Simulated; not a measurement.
# Lu2Zn2, PBE: a self-consistent calculation at fixed positions

Program: an electronic-structure code (development build), plane waves with its own PAW datasets. The cell is strained, with displaced atoms. It was generated, and needn't be a real material.

## Input

Lengths are in Å, energies in eV and positions fractional. Keys for the starting density, mixing and convergence are left out.

```yaml
crystal:
  lattice:
    - [7.153856, 0.082419, -0.108602]
    - [0.041209, 3.570694, 0.0034]
    - [-0.054301, 0.0034, 3.47275]
  atoms:
    - { symbol: Lu, position: [0.991797, 0.089354, 0.057214] }
    - { symbol: Lu, position: [0.506301, 0.051339, 0.994423] }
    - { symbol: Zn, position: [0.212407, 0.513578, 0.484091] }
    - { symbol: Zn, position: [0.737761, 0.438952, 0.465975] }
kpoints:
  mp_grid: { grid: [3, 5, 5], shift: [0.0, 0.5, 0.0] }
magnetization:
  spin_polarized: false
scf:
  occupations: { method: fermi_dirac }
  lower_state_search: "off"
hamiltonian:
  pseudopotentials: { kind: paw }
  xc: pbe
basis:
  ecutwfc: 420
```

## Result

- Free energy: -36103.5416 eV per cell, -9025.8854 eV per atom (its zero depends on the PAW datasets)
- Energy extrapolated to zero smearing: -36103.4954 eV per cell
- Valence electrons: 74
- k-points at the start of the run: 38
- Spin: not polarised

Electrons near each atom are the smooth valence density's integral over a sphere (radii in Å: Lu 1.40, Zn 1.40). The spheres may overlap, only waves up to 11 Å⁻¹ are summed, and the values aren't ionic charges.

| Atom | Electrons |
|---|---|
| Lu 1 | 22.92 |
| Lu 2 | 22.81 |
| Zn 3 | 11.26 |
| Zn 4 | 11.38 |

Long-wave Fourier components of the smooth valence density, as its integral over the cell times exp(-iG·r), in electrons:

| h k l | d, Å | Re | Im |
|---|---|---|---|
| 1 0 0 | 7.150 | 1.76 | 2.38 |
| 2 0 0 | 3.575 | 20.0 | -5.22 |
| 0 1 0 | 3.570 | 15.9 | -18.7 |
| 0 0 1 | 3.471 | 17.8 | -8.78 |
| 1 1 0 | 3.224 | 1.50 | -1.57 |
| 1 -1 0 | 3.165 | -7.90 | 5.20 |
| 1 0 -1 | 3.161 | -3.78 | 8.39 |
| 1 0 1 | 3.086 | -1.18 | -5.32 |
| 2 1 0 | 2.556 | 41.6 | -6.05 |
| 2 0 -1 | 2.530 | 43.6 | 7.39 |
| 2 -1 0 | 2.497 | 40.3 | 15.3 |
| 0 1 1 | 2.492 | 37.4 | -12.0 |
| 0 1 -1 | 2.486 | 43.7 | -8.44 |
| 2 0 1 | 2.453 | 42.6 | 2.22 |

This state isn't known to be the ground state.
